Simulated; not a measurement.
# Os4Dy2, PBE: a self-consistent calculation at fixed positions

Program: an electronic-structure code (development build), plane waves with its own PAW datasets. The cell is a known structure type with other elements put in, at an estimated volume. It was generated, and needn't be a real material.

## Input

Lengths are in Å, energies in eV and positions fractional. Keys for the starting density, mixing and convergence are left out.

```yaml
crystal:
  lattice:
    - [0.0, 3.740835, 3.740835]
    - [3.740835, 0.0, 3.740835]
    - [3.740835, 3.740835, 0.0]
  atoms:
    - { symbol: Os, position: [0.625, 0.625, 0.625] }
    - { symbol: Os, position: [0.125, 0.625, 0.625] }
    - { symbol: Os, position: [0.625, 0.625, 0.125] }
    - { symbol: Os, position: [0.625, 0.125, 0.625] }
    - { symbol: Dy, position: [0.0, 0.0, 0.0] }
    - { symbol: Dy, position: [0.25, 0.25, 0.25] }
kpoints:
  mp_grid: { grid: [4, 4, 4], shift: [0.0, 0.0, 0.0] }
magnetization:
  spin_polarized: false
scf:
  occupations: { method: fermi_dirac, width: 0.1145 }
  lower_state_search: "off"
hamiltonian:
  pseudopotentials: { kind: paw }
  xc: pbe
basis:
  ecutwfc: 420
```

## Result

- Free energy: -66743.1975 eV per cell, -11123.8662 eV per atom (its zero depends on the PAW datasets)
- Energy extrapolated to zero smearing: -66742.3662 eV per cell
- Valence electrons: 104
- k-points at the start of the run: 8
- Spin: not polarised

Electrons near each atom are the smooth valence density's integral over a sphere (radii in Å: Os 1.40, Dy 1.40). The spheres may overlap, only waves up to 11 Å⁻¹ are summed, and the values aren't ionic charges.

| Atom | Electrons |
|---|---|
| Os 1 | 15.07 |
| Os 2 | 15.07 |
| Os 3 | 15.07 |
| Os 4 | 15.07 |
| Dy 5 | 18.08 |
| Dy 6 | 18.08 |

Long-wave Fourier components of the smooth valence density, as the integral over the cell of the density times exp(-iG·r), in electrons:

| h k l | d, Å | Re | Im |
|---|---|---|---|
| 0 1 0 | 4.319 | -1.35 | 1.35 |
| 1 0 0 | 4.319 | -1.35 | 1.35 |
| 1 1 1 | 4.319 | -1.35 | -1.35 |
| 0 0 1 | 4.319 | -1.35 | 1.35 |
| 1 2 1 | 2.645 | 22.8 | 0.00 |
| 2 1 1 | 2.645 | 22.8 | 0.00 |
| 0 1 -1 | 2.645 | 22.8 | 0.00 |
| 1 0 -1 | 2.645 | 22.8 | 0.00 |
| 1 1 2 | 2.645 | 22.8 | 0.00 |
| 1 -1 0 | 2.645 | 22.8 | 0.00 |
| 0 2 1 | 2.256 | 18.7 | 18.7 |
| 1 2 2 | 2.256 | 18.7 | -18.7 |
| 2 0 1 | 2.256 | 18.7 | 18.7 |
| 2 1 2 | 2.256 | 18.7 | -18.7 |

This state isn't known to be the ground state. Spin polarisation was switched off, and a magnetic state may lie much lower.
